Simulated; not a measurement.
# Li6N2, PBE: a self-consistent calculation at fixed positions

Program: an electronic-structure code (development build), plane waves with its own PAW datasets. The cell is strained, with displaced atoms. It was generated, and needn't be a real material.

## Input

Lengths are in Å, energies in eV and positions fractional. Keys for the starting density, mixing and convergence are left out.

```yaml
crystal:
  lattice:
    - [1.829846, 3.187996, -3.716555]
    - [-1.796346, 3.179836, 0.00918]
    - [1.783554, 3.183643, 3.691052]
  atoms:
    - { symbol: Li, position: [0.254613, 0.999275, 0.744157] }
    - { symbol: Li, position: [0.751159, 0.002157, 0.243236] }
    - { symbol: Li, position: [0.166832, 0.328079, 0.165759] }
    - { symbol: Li, position: [0.675577, 0.331748, 0.668871] }
    - { symbol: Li, position: [0.328325, 0.658463, 0.33562] }
    - { symbol: Li, position: [0.834778, 0.658961, 0.838645] }
    - { symbol: "N", position: [0.99672, 0.00606, 0.990811] }
    - { symbol: "N", position: [0.508405, 0.011966, 0.5053] }
kpoints:
  mp_grid: { grid: [4, 6, 4], shift: [0.0, 0.0, 0.0] }
magnetization:
  spin_polarized: false
scf:
  occupations: { method: fermi_dirac }
  lower_state_search: "off"
hamiltonian:
  pseudopotentials: { kind: paw }
  xc: pbe
basis:
  ecutwfc: 420
```

## Result

- Free energy: -1999.0464 eV per cell, -249.8808 eV per atom (its zero depends on the PAW datasets)
- Energy extrapolated to zero smearing: -1999.0463 eV per cell
- Valence electrons: 28
- k-points at the start of the run: 52
- Spin: not polarised

Electrons near each atom are the smooth valence density's integral over a sphere (radii in Å: Li 1.40, N 1.02). The spheres may overlap, only waves up to 11 Å⁻¹ are summed, and the values aren't ionic charges.

| Atom | Electrons |
|---|---|
| Li 1 | 3.70 |
| Li 2 | 3.66 |
| Li 3 | 3.27 |
| Li 4 | 3.42 |
| Li 5 | 3.30 |
| Li 6 | 3.42 |
| N 7 | 4.80 |
| N 8 | 4.78 |

Long-wave Fourier components of the smooth valence density, as the integral over the cell of the density times exp(-iG·r), in electrons:

| h k l | d, Å | Re | Im |
|---|---|---|---|
| 1 0 0 | 4.817 | 0.15 | 0.36 |
| 0 0 1 | 4.763 | 0.08 | 0.43 |
| 1 0 -1 | 3.704 | 12.7 | 0.05 |
| 0 1 1 | 3.282 | 0.01 | 0.46 |
| 1 1 0 | 3.268 | 0.02 | 0.36 |
| 1 1 1 | 3.183 | 7.74 | -0.45 |
| 1 0 1 | 3.140 | 7.44 | 0.14 |
| 0 1 0 | 3.131 | 7.40 | -0.59 |
| 2 1 0 | 2.415 | -0.92 | -0.40 |
| 0 1 2 | 2.413 | -1.26 | -0.46 |
| 2 0 0 | 2.409 | -1.45 | 0.02 |
| 1 -1 -1 | 2.403 | -1.14 | 0.44 |
| 0 0 2 | 2.382 | -1.17 | -0.04 |
| 1 1 -1 | 2.379 | -1.53 | -0.39 |

This state isn't known to be the ground state.
